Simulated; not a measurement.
# Cl6Br2SbAg3, PBE: a self-consistent calculation at fixed positions

Program: an electronic-structure code (development build), plane waves with its own PAW datasets. The cell is a known structure type with other elements put in, then strained and with its atoms displaced. It was generated, and needn't be a real material.

## Input

Lengths are in Å, energies in eV and positions fractional. Keys for the starting density, mixing and convergence are left out.

```yaml
crystal:
  lattice:
    - [6.841655, -0.006333, 0.093992]
    - [1.061614, 6.396771, -0.01953]
    - [1.008826, 0.077888, 7.322368]
  atoms:
    - { symbol: Cl, position: [0.705298, 0.683916, 0.442889] }
    - { symbol: Cl, position: [0.291803, 0.292078, 0.559199] }
    - { symbol: Cl, position: [0.835131, 0.23114, 0.507123] }
    - { symbol: Cl, position: [0.145382, 0.785934, 0.503109] }
    - { symbol: Br, position: [0.476054, 0.23732, 0.912015] }
    - { symbol: Br, position: [0.516773, 0.73871, 0.096702] }
    - { symbol: Sb, position: [0.026312, 0.503406, 0.469211] }
    - { symbol: Ag, position: [0.649647, 0.227394, 0.171674] }
    - { symbol: Ag, position: [0.36264, 0.773577, 0.837537] }
    - { symbol: Ag, position: [0.008031, 0.005185, 0.013116] }
    - { symbol: Cl, position: [0.089667, 0.494229, 0.192761] }
    - { symbol: Cl, position: [0.922053, 0.548374, 0.804961] }
kpoints:
  mp_grid: { grid: [3, 3, 3], shift: [0.5, 0.5, 0.5] }
magnetization:
  spin_polarized: false
scf:
  occupations: { method: fermi_dirac }
  lower_state_search: "off"
hamiltonian:
  pseudopotentials: { kind: paw }
  xc: pbe
basis:
  ecutwfc: 420
```

## Result

- Free energy: -41299.9603 eV per cell, -3441.6634 eV per atom (its zero depends on the PAW datasets)
- Energy extrapolated to zero smearing: -41299.9487 eV per cell
- Valence electrons: 128
- k-points at the start of the run: 14
- Spin: not polarised

Electrons near each atom are the smooth valence density's integral over a sphere (radii in Å: Cl 1.28, Br 1.40, Sb 1.40, Ag 1.40). The spheres may overlap, only waves up to 11 Å⁻¹ are summed, and the values aren't ionic charges.

| Atom | Electrons |
|---|---|
| Cl 1 | 6.27 |
| Cl 2 | 6.29 |
| Cl 3 | 6.24 |
| Cl 4 | 6.37 |
| Br 5 | 6.08 |
| Br 6 | 6.14 |
| Sb 7 | 13.92 |
| Ag 8 | 17.90 |
| Ag 9 | 17.96 |
| Ag 10 | 17.75 |
| Cl 11 | 6.50 |
| Cl 12 | 6.21 |

Long-wave Fourier components of the smooth valence density, as its integral over the cell times exp(-iG·r), in electrons:

| h k l | d, Å | Re | Im |
|---|---|---|---|
| 0 0 1 | 7.308 | 12.2 | -4.17 |
| 1 0 0 | 6.678 | 10.9 | -2.29 |
| 0 1 0 | 6.398 | -4.48 | 0.93 |
| 1 0 1 | 5.336 | 6.30 | -3.34 |
| 1 1 0 | 5.040 | 16.1 | 0.81 |
| 0 1 1 | 4.827 | 7.77 | 2.39 |
| 0 1 -1 | 4.801 | 47.2 | -1.06 |
| 1 0 -1 | 4.604 | -33.3 | 3.28 |
| 1 1 1 | 4.393 | 46.6 | -4.45 |
| 1 -1 0 | 4.289 | -25.6 | -0.07 |
| 1 1 -1 | 3.942 | 14.2 | -1.74 |
| 1 -1 1 | 3.855 | 5.65 | 1.71 |
| 0 0 2 | 3.654 | 20.8 | 1.53 |
| 1 -1 -1 | 3.561 | 10.9 | -1.60 |

This state isn't known to be the ground state.
